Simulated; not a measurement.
# Se8Cm4, PBE: a self-consistent calculation at fixed positions

Program: an electronic-structure code (development build), plane waves with its own PAW datasets. The cell is disordered. It was generated, and needn't be a real material.

## Input

Lengths are in Å, energies in eV and positions fractional. Keys for the starting density, mixing and convergence are left out.

```yaml
crystal:
  lattice:
    - [7.067128, 0.659378, 1.239811]
    - [0.595855, 5.480164, -0.351184]
    - [-0.044245, 0.883665, 7.72786]
  atoms:
    - { symbol: Se, position: [0.487192, 0.617942, 0.752134] }
    - { symbol: Se, position: [0.043024, 0.50257, 0.430634] }
    - { symbol: Se, position: [0.159595, 0.950816, 0.463008] }
    - { symbol: Se, position: [0.369833, 0.30275, 0.553262] }
    - { symbol: Se, position: [0.364701, 0.60948, 0.232814] }
    - { symbol: Se, position: [0.869574, 0.501472, 0.765367] }
    - { symbol: Se, position: [0.932523, 0.173704, 0.240329] }
    - { symbol: Se, position: [0.54608, 0.838872, 0.431835] }
    - { symbol: Cm, position: [0.454797, 0.099947, 0.095515] }
    - { symbol: Cm, position: [0.136508, 0.028084, 0.84787] }
    - { symbol: Cm, position: [0.858263, 0.699787, 0.119139] }
    - { symbol: Cm, position: [0.725543, 0.043392, 0.698559] }
kpoints:
  mp_grid: { grid: [3, 4, 3], shift: [0.0, 0.5, 0.0] }
magnetization:
  spin_polarized: false
scf:
  occupations: { method: fermi_dirac }
  lower_state_search: "off"
hamiltonian:
  pseudopotentials: { kind: paw }
  xc: pbe
basis:
  ecutwfc: 420
```

## Result

- Free energy: -108516.4092 eV per cell, -9043.0341 eV per atom (its zero depends on the PAW datasets)
- Energy extrapolated to zero smearing: -108515.1899 eV per cell
- Valence electrons: 200
- k-points at the start of the run: 18
- Spin: not polarised

Electrons near each atom are the smooth valence density's integral over a sphere (radii in Å: Se 1.40, Cm 1.40). The spheres may overlap, only waves up to 11 Å⁻¹ are summed, and the values aren't ionic charges.

| Atom | Electrons |
|---|---|
| Se 1 | 14.92 |
| Se 2 | 14.94 |
| Se 3 | 14.98 |
| Se 4 | 14.93 |
| Se 5 | 15.01 |
| Se 6 | 15.03 |
| Se 7 | 14.98 |
| Se 8 | 15.04 |
| Cm 9 | 15.50 |
| Cm 10 | 15.49 |
| Cm 11 | 15.50 |
| Cm 12 | 15.50 |

Long-wave Fourier components of the smooth valence density, as its integral over the cell times exp(-iG·r), in electrons:

| h k l | d, Å | Re | Im |
|---|---|---|---|
| 0 0 1 | 7.656 | -22.4 | -2.64 |
| 1 0 0 | 6.977 | -0.37 | -6.84 |
| 1 0 1 | 5.657 | -8.70 | 9.53 |
| 0 1 0 | 5.427 | 8.78 | 8.02 |
| 1 0 -1 | 4.769 | 15.2 | 20.4 |
| 1 1 0 | 4.715 | -10.5 | -14.8 |
| 0 1 1 | 4.463 | 11.3 | -0.77 |
| 0 1 -1 | 4.393 | -2.25 | 1.65 |
| 1 1 1 | 4.269 | 8.33 | 1.96 |
| 1 -1 0 | 3.953 | 4.00 | 6.83 |
| 0 0 2 | 3.828 | -20.6 | -3.60 |
| 1 1 -1 | 3.801 | -3.33 | -7.02 |
| 1 -1 1 | 3.639 | 18.5 | -7.07 |
| 1 0 2 | 3.626 | 12.0 | -5.29 |

This state isn't known to be the ground state.
